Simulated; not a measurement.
# EuS, r2SCAN: a self-consistent calculation at fixed positions

Program: an electronic-structure code (development build), plane waves with its own PAW datasets. The cell is a crystal's, with a point defect. It was generated, and needn't be a real material.

## Input

Lengths are in Å, energies in eV and positions fractional. Keys for the starting density, mixing and convergence are left out.

```yaml
crystal:
  lattice:
    - [-0.015342, 3.128193, 3.111047]
    - [3.118533, -0.019021, 3.114725]
    - [3.105941, 3.119278, -0.006428]
  atoms:
    - { symbol: Eu, position: [0.028405, 0.996645, 0.999831] }
    - { symbol: S, position: [0.511704, 0.499285, 0.494695] }
kpoints:
  mp_grid: { grid: [5, 5, 5], shift: [0.5, 0.0, 0.5] }
magnetization:
  spin_polarized: false
scf:
  occupations: { method: fermi_dirac }
  lower_state_search: standard
hamiltonian:
  pseudopotentials: { kind: paw }
  xc: r2scan
basis:
  ecutwfc: 500
```

## Result

- Free energy: -9682.9028 eV per cell, -4841.4514 eV per atom (its zero depends on the PAW datasets)
- Energy extrapolated to zero smearing: -9682.8275 eV per cell
- Valence electrons: 23
- k-points at the start of the run: 63
- Spin: not polarised

Electrons near each atom are the smooth valence density's integral over a sphere (radii in Å: Eu 1.40, S 1.32). The spheres may overlap, only waves up to 11 Å⁻¹ are summed, and the values aren't ionic charges.

| Atom | Electrons |
|---|---|
| Eu 1 | 14.65 |
| S 2 | 5.29 |

Long-wave Fourier components of the smooth valence density, as its integral over the cell times exp(-iG·r), in electrons:

| h k l | d, Å | Re | Im |
|---|---|---|---|
| 0 1 0 | 3.620 | 7.63 | 0.22 |
| 1 0 0 | 3.614 | 7.46 | -1.73 |
| 0 0 1 | 3.600 | 7.62 | -0.11 |
| 1 1 1 | 3.591 | 7.48 | -1.61 |
| 1 0 1 | 3.133 | 12.8 | -1.89 |
| 0 1 1 | 3.120 | 12.9 | 0.33 |
| 1 1 0 | 3.116 | 12.7 | -1.76 |
| 1 -1 0 | 2.221 | 8.05 | -1.48 |
| 0 1 -1 | 2.213 | 8.14 | 0.10 |
| 2 1 1 | 2.206 | 7.72 | -2.40 |
| 1 0 -1 | 2.206 | 7.98 | -1.36 |
| 1 2 1 | 2.204 | 8.02 | -0.97 |
| 1 1 2 | 2.201 | 7.99 | -1.07 |
| 1 -1 1 | 1.894 | 4.88 | -1.06 |

This state isn't known to be the ground state.
